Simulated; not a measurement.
# O3PbTi, HSE06: a self-consistent calculation at fixed positions

Program: an electronic-structure code (development build), plane waves with its own PAW datasets. The cell is strained, with displaced atoms. It was generated, and needn't be a real material.

## Input

Lengths are in Å, energies in eV and positions fractional. Keys for the starting density, mixing and convergence are left out.

```yaml
crystal:
  lattice:
    - [3.87374951, 0.01638686, 0.01217992]
    - [0.01638686, 3.95991091, -0.02582484]
    - [0.01290031, -0.02735228, 4.14571422]
  atoms:
    - { symbol: O, position: [0.52193867, 0.99589767, 0.62439724] }
    - { symbol: O, position: [0.02442563, 0.49685175, 0.61860362] }
    - { symbol: O, position: [0.49527024, 0.51484353, 0.12548917] }
    - { symbol: Pb, position: [0.00580251, 0.96948304, 0.00343648] }
    - { symbol: Ti, position: [0.489443, 0.53359142, 0.53775256] }
kpoints:
  mp_grid: { grid: [3, 3, 3], shift: [0, 0, 0] }
magnetization:
  spin_polarized: false
scf:
  occupations: { method: fermi_dirac }
hamiltonian:
  pseudopotentials: { kind: paw }
  xc: hse06
basis:
  ecutwfc: 420
```

## Result

The hybrid ran on the mesh above. Its free energy and density were then corrected to a 5×5×4 mesh, by adding the change that a PBE run showed between the two meshes.

- Free energy: -16114.7131 eV per cell, -3222.9426 eV per atom (its zero depends on the PAW datasets)
- Valence electrons: 44
- k-points at the start of the run: 14
- Spin: not polarised

Electrons near each atom are the smooth valence density's integral over a sphere (radii in Å: O 0.95, Pb 1.40, Ti 1.40). The spheres may overlap, only waves up to 11 Å⁻¹ are summed, and the values aren't ionic charges.

| Atom | Electrons |
|---|---|
| O 1 | 5.75 |
| O 2 | 5.77 |
| O 3 | 5.78 |
| Pb 4 | 11.82 |
| Ti 5 | 12.32 |

Long-wave Fourier components of the smooth valence density, as the integral over the cell of the density times exp(-iG·r), in electrons:

| h k l | d, Å | Re | Im |
|---|---|---|---|
| 0 0 1 | 4.145 | -2.77 | 5.31 |
| 0 1 0 | 3.959 | -4.28 | 4.09 |
| 1 0 0 | 3.874 | -4.31 | -1.15 |
| 0 1 -1 | 2.882 | 10.7 | -1.29 |
| 0 1 1 | 2.845 | 10.4 | 1.66 |
| 1 0 1 | 2.839 | 10.5 | 1.38 |
| 1 0 -1 | 2.821 | 10.4 | -1.04 |
| 1 1 0 | 2.781 | 9.16 | 0.86 |
| 1 -1 0 | 2.757 | 8.84 | 2.32 |
| 1 1 -1 | 2.314 | 8.36 | 7.29 |
| 1 -1 1 | 2.311 | 6.82 | -9.78 |
| 1 1 1 | 2.304 | 7.15 | -5.63 |
| 1 -1 -1 | 2.281 | 8.56 | 3.09 |
| 0 0 2 | 2.073 | 9.20 | -12.1 |

This state isn't known to be the ground state.
